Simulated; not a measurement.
# SnNa2F6, Hartree-Fock: a self-consistent calculation at fixed positions

Program: an electronic-structure code (development build), plane waves with its own PAW datasets. The cell is a known structure type with other elements put in, at an estimated volume. It was generated, and needn't be a real material.

## Input

Lengths are in Å, energies in eV and positions fractional. Keys for the starting density, mixing and convergence are left out.

```yaml
crystal:
  lattice:
    - [0.0, 4.021365, 4.021365]
    - [4.021365, 0.0, 4.021365]
    - [4.021365, 4.021365, 0.0]
  atoms:
    - { symbol: Sn, position: [0.0, 0.0, 0.0] }
    - { symbol: Na, position: [0.25, 0.25, 0.25] }
    - { symbol: Na, position: [0.75, 0.75, 0.75] }
    - { symbol: F, position: [0.798, 0.202, 0.202] }
    - { symbol: F, position: [0.202, 0.798, 0.202] }
    - { symbol: F, position: [0.202, 0.798, 0.798] }
    - { symbol: F, position: [0.798, 0.202, 0.798] }
    - { symbol: F, position: [0.202, 0.202, 0.798] }
    - { symbol: F, position: [0.798, 0.798, 0.202] }
kpoints:
  mp_grid: { grid: [2, 2, 2], shift: [0, 0, 0] }
magnetization:
  spin_polarized: false
scf:
  occupations: { method: gaussian, width: 0.2207 }
hamiltonian:
  pseudopotentials: { kind: paw }
  xc: hf
basis:
  ecutwfc: 420
```

## Result

The hybrid ran on the mesh above. Its free energy and density were then corrected to a 4×4×4 mesh, by adding the change that a PBE run showed between the two meshes.

- Free energy: -13709.8733 eV per cell, -1523.3193 eV per atom (its zero depends on the PAW datasets)
- Valence electrons: 74
- k-points at the start of the run: 3
- Spin: not polarised

Electrons near each atom are the smooth valence density's integral over a sphere (radii in Å: Sn 1.40, Na 1.40, F 0.96). The spheres may overlap, only waves up to 11 Å⁻¹ are summed, and the values aren't ionic charges.

| Atom | Electrons |
|---|---|
| Sn 1 | 19.40 |
| Na 2 | 8.04 |
| Na 3 | 8.04 |
| F 4 | 7.13 |
| F 5 | 7.13 |
| F 6 | 7.13 |
| F 7 | 7.13 |
| F 8 | 7.13 |
| F 9 | 7.13 |

Long-wave Fourier components of the smooth valence density, as its integral over the cell times exp(-iG·r), in electrons:

| h k l | d, Å | Re | Im |
|---|---|---|---|
| 0 0 1 | 4.644 | 21.9 | 0.00 |
| 0 1 0 | 4.644 | 21.9 | 0.00 |
| 1 0 0 | 4.644 | 21.9 | 0.00 |
| 1 1 1 | 4.644 | 21.9 | 0.00 |
| 0 1 1 | 4.021 | 10.1 | 0.00 |
| 1 0 1 | 4.021 | 10.1 | 0.00 |
| 1 1 0 | 4.021 | 10.1 | 0.00 |
| 0 1 -1 | 2.844 | 13.7 | 0.00 |
| 1 0 -1 | 2.844 | 13.7 | 0.00 |
| 1 1 2 | 2.844 | 13.7 | 0.00 |
| 1 2 1 | 2.844 | 13.7 | 0.00 |
| 1 -1 0 | 2.844 | 13.7 | 0.00 |
| 2 1 1 | 2.844 | 13.7 | 0.00 |
| 0 1 2 | 2.425 | 4.90 | 0.00 |

This state isn't known to be the ground state.
